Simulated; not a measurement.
# Ag, PBE: a self-consistent calculation at fixed positions

Program: an electronic-structure code (development build), plane waves with its own PAW datasets. The system is an isolated atom, molecule or cluster in a periodic box.

## Input

Lengths are in Å, energies in eV and positions fractional. Keys for the starting density, mixing and convergence are left out.

```yaml
crystal:
  lattice:
    - [8.493498, 0.0, 0.0]
    - [0.0, 8.493498, 0.0]
    - [0.0, 0.0, 8.493498]
  atoms:
    - { symbol: Ag, position: [0.5, 0.5, 0.5], spin: 1.0 }
kpoints:
  mp_grid: { grid: [1, 1, 1], shift: [0.0, 0.0, 0.0] }
magnetization:
  spin_polarized: true
scf:
  occupations: { method: fermi_dirac }
hamiltonian:
  pseudopotentials: { kind: paw }
  xc: pbe
basis:
  ecutwfc: 420
```

## Result

- Free energy: -7588.0523 eV per cell, -7588.0523 eV per atom (its zero depends on the PAW datasets)
- Energy extrapolated to zero smearing: -7588.0401 eV per cell
- Valence electrons: 19
- k-points at the start of the run: 1
- Spin: collinear
- Total spin moment of the cell: about 0.9 μB

Electrons near each atom are the smooth valence density's integral over a sphere (radii in Å: Ag 1.40). The spheres may overlap, only waves up to 11 Å⁻¹ are summed, and the values aren't ionic charges. The spin moments are the program's own, from other spheres that don't overlap.

| Atom | Electrons | Spin moment, μB |
|---|---|---|
| Ag 1 | 17.79 | 0.93 |

Long-wave Fourier components of the smooth valence density, as its integral over the cell times exp(-iG·r), in electrons:

| h k l | d, Å | Re | Im |
|---|---|---|---|
| 0 0 1 | 8.493 | -17.9 | 0.00 |
| 0 1 0 | 8.493 | -17.9 | 0.00 |
| 1 0 0 | 8.493 | -17.9 | 0.00 |
| 0 1 1 | 6.006 | 16.9 | 0.00 |
| 0 1 -1 | 6.006 | 16.9 | 0.00 |
| 1 0 1 | 6.006 | 16.9 | 0.00 |
| 1 0 -1 | 6.006 | 16.9 | 0.00 |
| 1 1 0 | 6.006 | 16.9 | 0.00 |
| 1 -1 0 | 6.006 | 16.9 | 0.00 |
| 1 1 1 | 4.904 | -16.1 | 0.00 |
| 1 1 -1 | 4.904 | -16.1 | 0.00 |
| 1 -1 1 | 4.904 | -16.1 | 0.00 |
| 1 -1 -1 | 4.904 | -16.1 | 0.00 |
| 0 0 2 | 4.247 | 15.3 | 0.00 |

This state isn't known to be the ground state.
